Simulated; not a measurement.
# Ba2Si2Zn2, PBE: a self-consistent calculation at fixed positions

Program: an electronic-structure code (development build), plane waves with its own PAW datasets. The cell is strained, with displaced atoms. It was generated, and needn't be a real material.

## Input

Lengths are in Å, energies in eV and positions fractional. Keys for the starting density, mixing and convergence are left out.

```yaml
crystal:
  lattice:
    - [2.176086, 3.77048, 0.001096]
    - [-2.181084, 3.773365, -0.002032]
    - [0.006906, -0.001193, 9.623999]
  atoms:
    - { symbol: Ba, position: [0.917243, 0.001758, 0.013485] }
    - { symbol: Ba, position: [0.015168, 0.948218, 0.508669] }
    - { symbol: Si, position: [0.375216, 0.296721, 0.267544] }
    - { symbol: Si, position: [0.589885, 0.749535, 0.777357] }
    - { symbol: Zn, position: [0.301256, 0.357745, 0.754147] }
    - { symbol: Zn, position: [0.72755, 0.652223, 0.204087] }
kpoints:
  mp_grid: { grid: [5, 5, 2], shift: [0.0, 0.5, 0.5] }
magnetization:
  spin_polarized: false
scf:
  occupations: { method: gaussian, width: 0.0334 }
  lower_state_search: "off"
hamiltonian:
  pseudopotentials: { kind: paw }
  xc: pbe
basis:
  ecutwfc: 420
```

## Result

- Free energy: -19809.9907 eV per cell, -3301.6651 eV per atom (its zero depends on the PAW datasets)
- Energy extrapolated to zero smearing: -19809.9893 eV per cell
- Valence electrons: 52
- k-points at the start of the run: 25
- Spin: not polarised

Electrons near each atom are the smooth valence density's integral over a sphere (radii in Å: Ba 1.40, Si 1.40, Zn 1.40). The spheres may overlap, only waves up to 11 Å⁻¹ are summed, and the values aren't ionic charges.

| Atom | Electrons |
|---|---|
| Ba 1 | 7.46 |
| Ba 2 | 7.38 |
| Si 3 | 3.20 |
| Si 4 | 3.25 |
| Zn 5 | 11.38 |
| Zn 6 | 11.38 |

Long-wave Fourier components of the smooth valence density, as the integral over the cell of the density times exp(-iG·r), in electrons:

| h k l | d, Å | Re | Im |
|---|---|---|---|
| 0 0 1 | 9.624 | 3.82 | 0.17 |
| 0 0 2 | 4.812 | -11.4 | -5.41 |
| 0 1 0 | 3.775 | -2.33 | 1.94 |
| 1 1 0 | 3.772 | -4.87 | 5.04 |
| 1 0 0 | 3.771 | 1.85 | 2.03 |
| 0 1 -1 | 3.516 | -12.3 | 1.32 |
| 0 1 1 | 3.513 | 9.64 | 0.65 |
| 1 0 1 | 3.512 | 14.4 | 3.32 |
| 1 1 -1 | 3.512 | 8.20 | -2.14 |
| 1 1 1 | 3.511 | -13.2 | 0.35 |
| 1 0 -1 | 3.510 | -16.6 | 7.25 |
| 0 0 3 | 3.208 | -7.61 | -3.33 |
| 0 1 -2 | 2.972 | 12.0 | 0.41 |
| 1 0 2 | 2.970 | 16.5 | 1.68 |

This state isn't known to be the ground state.
